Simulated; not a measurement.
# WBa2MnO6, a composed functional: a self-consistent calculation at fixed positions

Program: an electronic-structure code (development build), plane waves with its own PAW datasets. The cell is a known structure type with other elements put in, at an estimated volume. It was generated, and needn't be a real material. It carries a charge of +1 e.

## Input

Lengths are in Å, energies in eV and positions fractional. Keys for the starting density, mixing and convergence are left out.

```yaml
crystal:
  lattice:
    - [0.0, 4.08589, 4.08589]
    - [4.08589, 0.0, 4.08589]
    - [4.08589, 4.08589, 0.0]
  atoms:
    - { symbol: W, position: [0.0, 0.0, 0.0] }
    - { symbol: Ba, position: [0.25, 0.25, 0.25] }
    - { symbol: Ba, position: [0.75, 0.75, 0.75] }
    - { symbol: Mn, position: [0.5, 0.5, 0.5] }
    - { symbol: O, position: [0.776, 0.224, 0.224] }
    - { symbol: O, position: [0.224, 0.776, 0.224] }
    - { symbol: O, position: [0.224, 0.776, 0.776] }
    - { symbol: O, position: [0.776, 0.224, 0.776] }
    - { symbol: O, position: [0.224, 0.224, 0.776] }
    - { symbol: O, position: [0.776, 0.776, 0.224] }
kpoints:
  mp_grid: { grid: [2, 2, 2], shift: [0, 0, 0] }
magnetization:
  spin_polarized: false
scf:
  occupations: { method: gaussian, width: 0.08 }
hamiltonian:
  pseudopotentials: { kind: paw }
  xc:
    exchange: pbe
    correlation: pbe
    exx: { coeff: 0.121, omega: 0.192 }
total_charge: 1
basis:
  ecutwfc: 420
```

## Result

The hybrid ran on the mesh above. Its free energy and density were then corrected to a 4×4×4 mesh, by adding the change that a PBE run showed between the two meshes.

- Free energy: -29607.7168 eV per cell, -2960.7717 eV per atom (its zero depends on the PAW datasets)
- Valence electrons: 84
- k-points at the start of the run: 3
- Spin: not polarised

Electrons near each atom are the smooth valence density's integral over a sphere (radii in Å: W 1.40, Ba 1.40, Mn 1.40, O 0.95). The spheres may overlap, only waves up to 11 Å⁻¹ are summed, and the values aren't ionic charges.

| Atom | Electrons |
|---|---|
| W 1 | 14.50 |
| Ba 2 | 7.33 |
| Ba 3 | 7.33 |
| Mn 4 | 13.87 |
| O 5 | 5.76 |
| O 6 | 5.76 |
| O 7 | 5.76 |
| O 8 | 5.76 |
| O 9 | 5.76 |
| O 10 | 5.76 |

Long-wave Fourier components of the smooth valence density, as the integral over the cell of the density times exp(-iG·r), in electrons:

| h k l | d, Å | Re | Im |
|---|---|---|---|
| 0 1 0 | 4.718 | 3.00 | 0.00 |
| 1 0 0 | 4.718 | 3.00 | 0.00 |
| 0 0 1 | 4.718 | 3.00 | 0.00 |
| 1 1 1 | 4.718 | 3.00 | 0.00 |
| 0 1 1 | 4.086 | 21.4 | 0.00 |
| 1 0 1 | 4.086 | 21.4 | 0.00 |
| 1 1 0 | 4.086 | 21.4 | 0.00 |
| 1 1 2 | 2.889 | 15.3 | 0.00 |
| 1 2 1 | 2.889 | 15.3 | 0.00 |
| 1 -1 0 | 2.889 | 15.3 | 0.00 |
| 2 1 1 | 2.889 | 15.3 | 0.00 |
| 0 1 -1 | 2.889 | 15.3 | 0.00 |
| 1 0 -1 | 2.889 | 15.3 | 0.00 |
| 0 2 1 | 2.464 | -4.57 | 0.00 |

This state isn't known to be the ground state. Spin polarisation was switched off, and a magnetic state may lie much lower.
